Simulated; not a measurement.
# I2H2O4F4, a composed functional: a self-consistent calculation at fixed positions

Program: an electronic-structure code (development build), plane waves with its own PAW datasets. The cell is a known structure type with other elements put in, at an estimated volume. It was generated, and needn't be a real material.

## Input

Lengths are in Å, energies in eV and positions fractional. Keys for the starting density, mixing and convergence are left out.

```yaml
crystal:
  lattice:
    - [3.288108, 3.451737, 0.0]
    - [3.288108, -3.451737, 0.0]
    - [0.0, 0.0, -6.976367]
  atoms:
    - { symbol: I, position: [0.53831, 0.46169, 0.75] }
    - { symbol: I, position: [0.46169, 0.53831, 0.25] }
    - { symbol: H, position: [0.0, 0.0, 0.0] }
    - { symbol: H, position: [0.0, 0.0, 0.5] }
    - { symbol: O, position: [0.6881, 0.3119, 0.9388] }
    - { symbol: O, position: [0.3119, 0.6881, 0.4388] }
    - { symbol: O, position: [0.3119, 0.6881, 0.0612] }
    - { symbol: O, position: [0.6881, 0.3119, 0.5612] }
    - { symbol: F, position: [0.248, 0.1736, 0.75] }
    - { symbol: F, position: [0.752, 0.8264, 0.25] }
    - { symbol: F, position: [0.1736, 0.248, 0.25] }
    - { symbol: F, position: [0.8264, 0.752, 0.75] }
kpoints:
  mp_grid: { grid: [4, 4, 3], shift: [0.0, 0.0, 0.5] }
magnetization:
  spin_polarized: false
scf:
  occupations: { method: fermi_dirac }
  lower_state_search: "off"
hamiltonian:
  pseudopotentials: { kind: paw }
  xc:
    exchange: { pbe: { weight: 1.0, kappa: 0.74, mu: 0.1645 } }
    correlation: pbesol
basis:
  ecutwfc: 420
```

## Result

- Free energy: -20428.6941 eV per cell, -1702.3912 eV per atom (its zero depends on the PAW datasets)
- Energy extrapolated to zero smearing: -20428.6922 eV per cell
- Valence electrons: 88
- k-points at the start of the run: 14
- Spin: not polarised

Electrons near each atom are the smooth valence density's integral over a sphere (radii in Å: I 1.40, H 0.66, O 0.95, F 0.96). The spheres may overlap, only waves up to 11 Å⁻¹ are summed, and the values aren't ionic charges.

| Atom | Electrons |
|---|---|
| I 1 | 16.97 |
| I 2 | 16.97 |
| H 3 | 0.24 |
| H 4 | 0.24 |
| O 5 | 5.86 |
| O 6 | 5.86 |
| O 7 | 5.86 |
| O 8 | 5.86 |
| F 9 | 6.73 |
| F 10 | 6.73 |
| F 11 | 6.73 |
| F 12 | 6.73 |

Long-wave Fourier components of the smooth valence density, as its integral over the cell times exp(-iG·r), in electrons:

| h k l | d, Å | Re | Im |
|---|---|---|---|
| 1 0 0 | 4.762 | -26.3 | 0.00 |
| 0 1 0 | 4.762 | -26.3 | 0.00 |
| 1 0 1 | 3.933 | -11.3 | 0.00 |
| 1 0 -1 | 3.933 | 11.3 | 0.00 |
| 0 1 1 | 3.933 | 11.3 | 0.00 |
| 0 1 -1 | 3.933 | -11.3 | 0.00 |
| 0 0 2 | 3.488 | -30.3 | 0.00 |
| 1 -1 0 | 3.452 | 26.9 | 0.00 |
| 1 1 0 | 3.288 | 20.8 | 0.00 |
| 1 -1 1 | 3.094 | 23.8 | 0.00 |
| 1 -1 -1 | 3.094 | -23.8 | 0.00 |
| 1 0 2 | 2.814 | 9.11 | 0.00 |
| 1 0 -2 | 2.814 | 9.11 | 0.00 |
| 0 1 2 | 2.814 | 9.11 | 0.00 |

This state isn't known to be the ground state.
